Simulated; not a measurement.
# Ge2Rh2, RPBE: a self-consistent calculation at fixed positions

Program: an electronic-structure code (development build), plane waves with its own PAW datasets. The cell is a crystal's, with a point defect. It was generated, and needn't be a real material.

## Input

Lengths are in Å, energies in eV and positions fractional. Keys for the starting density, mixing and convergence are left out.

```yaml
crystal:
  lattice:
    - [-0.000454, 4.184867, -0.015014]
    - [4.136831, -0.000454, 0.047905]
    - [2.008602, 2.110882, -5.123988]
  atoms:
    - { symbol: Ge, position: [0.332387, 0.322777, 0.301546] }
    - { symbol: Ge, position: [0.659413, 0.581549, 0.774548] }
    - { symbol: Rh, position: [0.805016, 0.227625, 0.469365] }
    - { symbol: Rh, position: [0.271405, 0.766275, 0.527575] }
kpoints:
  mp_grid: { grid: [5, 5, 4], shift: [0.0, 0.5, 0.5] }
magnetization:
  spin_polarized: false
scf:
  occupations: { method: fermi_dirac, width: 0.0878 }
  lower_state_search: "off"
hamiltonian:
  pseudopotentials: { kind: paw }
  xc: rpbe
basis:
  ecutwfc: 420
```

## Result

- Free energy: -21421.4957 eV per cell, -5355.3739 eV per atom (its zero depends on the PAW datasets)
- Energy extrapolated to zero smearing: -21421.4819 eV per cell
- Valence electrons: 62
- k-points at the start of the run: 50
- Spin: not polarised

Electrons near each atom are the smooth valence density's integral over a sphere (radii in Å: Ge 1.40, Rh 1.40). The spheres may overlap, only waves up to 11 Å⁻¹ are summed, and the values aren't ionic charges.

| Atom | Electrons |
|---|---|
| Ge 1 | 13.92 |
| Ge 2 | 13.00 |
| Rh 3 | 16.66 |
| Rh 4 | 16.47 |

Long-wave Fourier components of the smooth valence density, as its integral over the cell times exp(-iG·r), in electrons:

| h k l | d, Å | Re | Im |
|---|---|---|---|
| 0 0 1 | 5.139 | -30.3 | 0.18 |
| 1 0 1 | 3.886 | -15.3 | 3.29 |
| 0 1 0 | 3.868 | -11.2 | -4.37 |
| 1 0 0 | 3.866 | -8.54 | -0.95 |
| 0 1 1 | 3.807 | -22.0 | -1.07 |
| 1 -1 0 | 2.942 | -1.90 | 0.21 |
| 1 1 1 | 2.942 | -1.51 | 6.06 |
| 0 1 -1 | 2.669 | 13.2 | 7.23 |
| 1 0 2 | 2.660 | 5.87 | -4.03 |
| 1 0 -1 | 2.642 | 10.2 | 5.52 |
| 0 1 2 | 2.609 | 22.8 | -2.16 |
| 1 -1 1 | 2.577 | 19.9 | -5.70 |
| 0 0 2 | 2.570 | 1.93 | 8.30 |
| 1 1 0 | 2.566 | 13.6 | -5.59 |

This state isn't known to be the ground state.
